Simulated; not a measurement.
# Ge4Rh4Lu4, PBE: a self-consistent calculation at fixed positions

Program: an electronic-structure code (development build), plane waves with its own PAW datasets. The cell is a slab in vacuum. It was generated, and needn't be a real material.

## Input

Lengths are in Å, energies in eV and positions fractional. Keys for the starting density, mixing and convergence are left out.

```yaml
crystal:
  lattice:
    - [4.101209, 0.0, 0.0]
    - [0.042352, -6.578271, 0.0]
    - [0.0, 0.0, 23.57162981]
  atoms:
    - { symbol: Ge, position: [0.252392, 0.769554, 0.37646992] }
    - { symbol: Ge, position: [0.78384, 0.751623, 0.52710082] }
    - { symbol: Ge, position: [0.288572, 0.29725, 0.46067492] }
    - { symbol: Ge, position: [0.747823, 0.210548, 0.62401322] }
    - { symbol: Rh, position: [0.279199, 0.14263, 0.36060298] }
    - { symbol: Rh, position: [0.732096, 0.353467, 0.51684372] }
    - { symbol: Rh, position: [0.271771, 0.668439, 0.48557506] }
    - { symbol: Rh, position: [0.734318, 0.826056, 0.63939702] }
    - { symbol: Lu, position: [0.268271, 0.49606, 0.59629148] }
    - { symbol: Lu, position: [0.834676, 0.989268, 0.4382986] }
    - { symbol: Lu, position: [0.281647, 0.978755, 0.55525565] }
    - { symbol: Lu, position: [0.732775, 0.515618, 0.40669879] }
kpoints:
  mp_grid: { grid: [5, 3, 1], shift: [0.5, 0.0, 0.0] }
magnetization:
  spin_polarized: false
scf:
  occupations: { method: cold, width: 0.0248 }
  lower_state_search: "off"
hamiltonian:
  pseudopotentials: { kind: paw }
  xc: pbe
efield:
  axis: 3
  dipole_correction: true
  amplitude: 0.031
basis:
  ecutwfc: 420
```

## Result

- Free energy: -101723.6625 eV per cell, -8476.9719 eV per atom (its zero depends on the PAW datasets)
- Energy extrapolated to zero smearing: -101723.6623 eV per cell
- Valence electrons: 224
- k-points at the start of the run: 8
- Spin: not polarised

Electrons near each atom are the smooth valence density's integral over a sphere (radii in Å: Ge 1.40, Rh 1.40, Lu 1.40). The spheres may overlap, only waves up to 11 Å⁻¹ are summed, and the values aren't ionic charges.

| Atom | Electrons |
|---|---|
| Ge 1 | 13.14 |
| Ge 2 | 13.69 |
| Ge 3 | 13.48 |
| Ge 4 | 12.94 |
| Rh 5 | 16.14 |
| Rh 6 | 16.50 |
| Rh 7 | 16.77 |
| Rh 8 | 16.08 |
| Lu 9 | 22.93 |
| Lu 10 | 23.12 |
| Lu 11 | 23.14 |
| Lu 12 | 23.07 |

Long-wave Fourier components of the smooth valence density, as the integral over the cell of the density times exp(-iG·r), in electrons:

| h k l | d, Å | Re | Im |
|---|---|---|---|
| 0 0 1 | 23.572 | -189 | -1.32 |
| 0 0 2 | 11.786 | 105 | 2.55 |
| 0 0 3 | 7.857 | -16.8 | -3.40 |
| 0 1 0 | 6.578 | 0.93 | 9.91 |
| 0 1 1 | 6.336 | -1.98 | -10.3 |
| 0 1 -1 | 6.336 | 4.87 | -7.34 |
| 0 0 4 | 5.893 | -36.5 | 3.44 |
| 0 1 2 | 5.744 | -2.39 | 7.72 |
| 0 1 -2 | 5.744 | -8.81 | 4.72 |
| 0 1 3 | 5.044 | 5.74 | -3.11 |
| 0 1 -3 | 5.044 | 5.91 | -3.88 |
| 0 0 5 | 4.714 | 42.7 | -2.25 |
| 0 1 4 | 4.389 | -1.07 | -1.32 |
| 0 1 -4 | 4.389 | 1.21 | 5.19 |

This state isn't known to be the ground state.
